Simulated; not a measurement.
# Si2SmZn2, PBE: a self-consistent calculation at fixed positions

Program: an electronic-structure code (development build), plane waves with its own PAW datasets. The cell is a known structure type with other elements put in, then strained and with its atoms displaced. It was generated, and needn't be a real material.

## Input

Lengths are in Å, energies in eV and positions fractional. Keys for the starting density, mixing and convergence are left out.

```yaml
crystal:
  lattice:
    - [0.084632, 4.250304, 0.019064]
    - [4.105245, 0.084632, 0.097993]
    - [1.969303, 2.143027, -5.231387]
  atoms:
    - { symbol: Si, position: [0.369739, 0.375825, 0.249453] }
    - { symbol: Si, position: [0.634813, 0.62342, 0.759386] }
    - { symbol: Sm, position: [0.004619, 0.000323, 0.002866] }
    - { symbol: Zn, position: [0.741959, 0.25621, 0.50278] }
    - { symbol: Zn, position: [0.252998, 0.741766, 0.498412] }
kpoints:
  mp_grid: { grid: [5, 5, 4], shift: [0.5, 0.5, 0.0] }
magnetization:
  spin_polarized: false
scf:
  occupations: { method: fermi_dirac }
  lower_state_search: "off"
hamiltonian:
  pseudopotentials: { kind: paw }
  xc: pbe
basis:
  ecutwfc: 420
```

## Result

- Free energy: -16151.5750 eV per cell, -3230.3150 eV per atom (its zero depends on the PAW datasets)
- Energy extrapolated to zero smearing: -16151.1762 eV per cell
- Valence electrons: 48
- k-points at the start of the run: 51
- Spin: not polarised

Electrons near each atom are the smooth valence density's integral over a sphere (radii in Å: Si 1.40, Sm 1.40, Zn 1.40). The spheres may overlap, only waves up to 11 Å⁻¹ are summed, and the values aren't ionic charges.

| Atom | Electrons |
|---|---|
| Si 1 | 3.44 |
| Si 2 | 3.42 |
| Sm 3 | 13.68 |
| Zn 4 | 11.50 |
| Zn 5 | 11.51 |

Long-wave Fourier components of the smooth valence density, as its integral over the cell times exp(-iG·r), in electrons:

| h k l | d, Å | Re | Im |
|---|---|---|---|
| 0 0 1 | 5.285 | -8.13 | -0.15 |
| 1 0 0 | 3.952 | 7.54 | -0.29 |
| 1 0 1 | 3.931 | 8.23 | -0.38 |
| 0 1 0 | 3.884 | 7.13 | -0.03 |
| 0 1 1 | 3.762 | 8.95 | -0.14 |
| 1 1 1 | 3.011 | -6.09 | -0.83 |
| 1 -1 0 | 2.892 | -6.34 | -0.41 |
| 0 1 -1 | 2.737 | 9.52 | 0.17 |
| 1 0 -1 | 2.722 | 9.78 | -0.06 |
| 1 0 2 | 2.702 | 8.61 | -0.58 |
| 1 1 0 | 2.663 | 23.3 | 0.12 |
| 0 0 2 | 2.643 | 21.7 | -0.30 |
| 0 1 2 | 2.612 | 7.19 | -0.33 |
| 1 1 2 | 2.572 | 22.7 | -0.27 |

This state isn't known to be the ground state.
